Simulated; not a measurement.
# LuPd, a composed functional: a self-consistent calculation at fixed positions

Program: an electronic-structure code (development build), plane waves with its own PAW datasets. The cell matches entry 1538201 of the Crystallography Open Database, at 0.970 times its volume per atom.

## Input

Lengths are in Å, energies in eV and positions fractional. Keys for the starting density, mixing and convergence are left out.

```yaml
crystal:
  lattice:
    - [3.38087988, 0.0, 0.0]
    - [0.0, 3.38087988, 0.0]
    - [0.0, 0.0, 3.38087988]
  atoms:
    - { symbol: Lu, position: [0.0, 0.0, 0.0] }
    - { symbol: Pd, position: [0.5, 0.5, 0.5] }
kpoints:
  mp_grid: { grid: [5, 5, 5], shift: [0.5, 0.5, 0.5] }
magnetization:
  spin_polarized: false
scf:
  occupations: { method: fermi_dirac }
  lower_state_search: "off"
hamiltonian:
  pseudopotentials: { kind: paw }
  xc:
    exchange: { pbe: { weight: 1.0, kappa: 1.118, mu: 0.2206 } }
    correlation: pbe
basis:
  ecutwfc: 420
```

## Result

- Free energy: -21720.7793 eV per cell, -10860.3896 eV per atom (its zero depends on the PAW datasets)
- Energy extrapolated to zero smearing: -21720.7770 eV per cell
- Valence electrons: 43
- k-points at the start of the run: 10
- Spin: not polarised

Electrons near each atom are the smooth valence density's integral over a sphere (radii in Å: Lu 1.40, Pd 1.40). The spheres may overlap, only waves up to 11 Å⁻¹ are summed, and the values aren't ionic charges.

| Atom | Electrons |
|---|---|
| Lu 1 | 22.98 |
| Pd 2 | 17.37 |

Long-wave Fourier components of the smooth valence density, as its integral over the cell times exp(-iG·r), in electrons:

| h k l | d, Å | Re | Im |
|---|---|---|---|
| 0 0 1 | 3.381 | 5.58 | 0.00 |
| 0 1 0 | 3.381 | 5.58 | 0.00 |
| 1 0 0 | 3.381 | 5.58 | 0.00 |
| 0 1 1 | 2.391 | 24.0 | 0.00 |
| 0 1 -1 | 2.391 | 24.0 | 0.00 |
| 1 0 1 | 2.391 | 24.0 | 0.00 |
| 1 0 -1 | 2.391 | 24.0 | 0.00 |
| 1 1 0 | 2.391 | 24.0 | 0.00 |
| 1 -1 0 | 2.391 | 24.0 | 0.00 |
| 1 1 1 | 1.952 | 5.26 | 0.00 |
| 1 1 -1 | 1.952 | 5.26 | 0.00 |
| 1 -1 1 | 1.952 | 5.26 | 0.00 |
| 1 -1 -1 | 1.952 | 5.26 | 0.00 |
| 0 0 2 | 1.690 | 15.7 | 0.00 |

This state isn't known to be the ground state.
